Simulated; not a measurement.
# Pb2Tl4Zr2S8, r2SCAN: a self-consistent calculation at fixed positions

Program: an electronic-structure code (development build), plane waves with its own PAW datasets. The cell is a slab in vacuum. It was generated, and needn't be a real material.

## Input

Lengths are in Å, energies in eV and positions fractional. Keys for the starting density, mixing and convergence are left out.

```yaml
crystal:
  lattice:
    - [14.960983, 0.0, 0.0]
    - [-1.21017, -6.831496, 0.0]
    - [0.0, 0.0, 20.49638538]
  atoms:
    - { symbol: Pb, position: [0.060211, 0.760667, 0.42697221] }
    - { symbol: Pb, position: [0.417364, 0.43666, 0.58212346] }
    - { symbol: Tl, position: [0.801983, 0.915266, 0.52295644] }
    - { symbol: Tl, position: [0.557419, 0.790969, 0.4165272] }
    - { symbol: Tl, position: [0.673698, 0.307326, 0.47347332] }
    - { symbol: Tl, position: [0.923453, 0.422979, 0.57628271] }
    - { symbol: Zr, position: [0.309307, 0.884179, 0.52891484] }
    - { symbol: Zr, position: [0.186282, 0.311915, 0.4711884] }
    - { symbol: S, position: [0.245859, 0.17292, 0.58529273] }
    - { symbol: S, position: [0.34718, 0.572975, 0.46647691] }
    - { symbol: S, position: [0.246016, 0.012657, 0.41470727] }
    - { symbol: S, position: [0.140114, 0.61982, 0.53381601] }
    - { symbol: S, position: [0.859379, 0.559194, 0.43028394] }
    - { symbol: S, position: [0.46704, 0.027776, 0.50912687] }
    - { symbol: S, position: [0.622367, 0.59392, 0.56851718] }
    - { symbol: S, position: [0.03126, 0.129206, 0.48591113] }
kpoints:
  mp_grid: { grid: [2, 3, 1], shift: [0.0, 0.0, 0.0] }
magnetization:
  spin_polarized: false
scf:
  occupations: { method: fermi_dirac }
  lower_state_search: "off"
hamiltonian:
  pseudopotentials: { kind: paw }
  xc: r2scan
efield:
  axis: 3
  dipole_correction: true
basis:
  ecutwfc: 500
```

## Result

- Free energy: -85320.9121 eV per cell, -5332.5570 eV per atom (its zero depends on the PAW datasets)
- Energy extrapolated to zero smearing: -85320.9062 eV per cell
- Valence electrons: 152
- k-points at the start of the run: 4
- Spin: not polarised

Electrons near each atom are the smooth valence density's integral over a sphere (radii in Å: Pb 1.40, Tl 1.40, Zr 1.40, S 1.32). The spheres may overlap, only waves up to 11 Å⁻¹ are summed, and the values aren't ionic charges.

| Atom | Electrons |
|---|---|
| Pb 1 | 11.80 |
| Pb 2 | 11.77 |
| Tl 3 | 11.09 |
| Tl 4 | 11.10 |
| Tl 5 | 11.13 |
| Tl 6 | 11.09 |
| Zr 7 | 9.77 |
| Zr 8 | 9.73 |
| S 9 | 5.27 |
| S 10 | 5.29 |
| S 11 | 5.24 |
| S 12 | 5.28 |
| S 13 | 5.05 |
| S 14 | 5.26 |
| S 15 | 5.06 |
| S 16 | 5.25 |

Long-wave Fourier components of the smooth valence density, as its integral over the cell times exp(-iG·r), in electrons:

| h k l | d, Å | Re | Im |
|---|---|---|---|
| 0 0 1 | 20.496 | -139 | -0.33 |
| 1 0 0 | 14.732 | -1.05 | -14.3 |
| 1 0 1 | 11.962 | 1.44 | 9.72 |
| 1 0 -1 | 11.962 | -0.41 | 15.8 |
| 0 0 2 | 10.248 | 106 | 0.68 |
| 1 0 2 | 8.413 | -0.56 | -3.56 |
| 1 0 -2 | 8.413 | 2.12 | -14.1 |
| 2 0 0 | 7.366 | -4.66 | 0.29 |
| 2 0 1 | 6.932 | -8.86 | -1.73 |
| 2 0 -1 | 6.932 | 20.9 | 1.89 |
| 0 0 3 | 6.832 | -62.4 | -1.06 |
| 0 1 0 | 6.832 | -9.26 | 6.40 |
| 1 -1 0 | 6.657 | 1.25 | -4.16 |
| 0 1 1 | 6.481 | 18.3 | -13.8 |

This state isn't known to be the ground state.
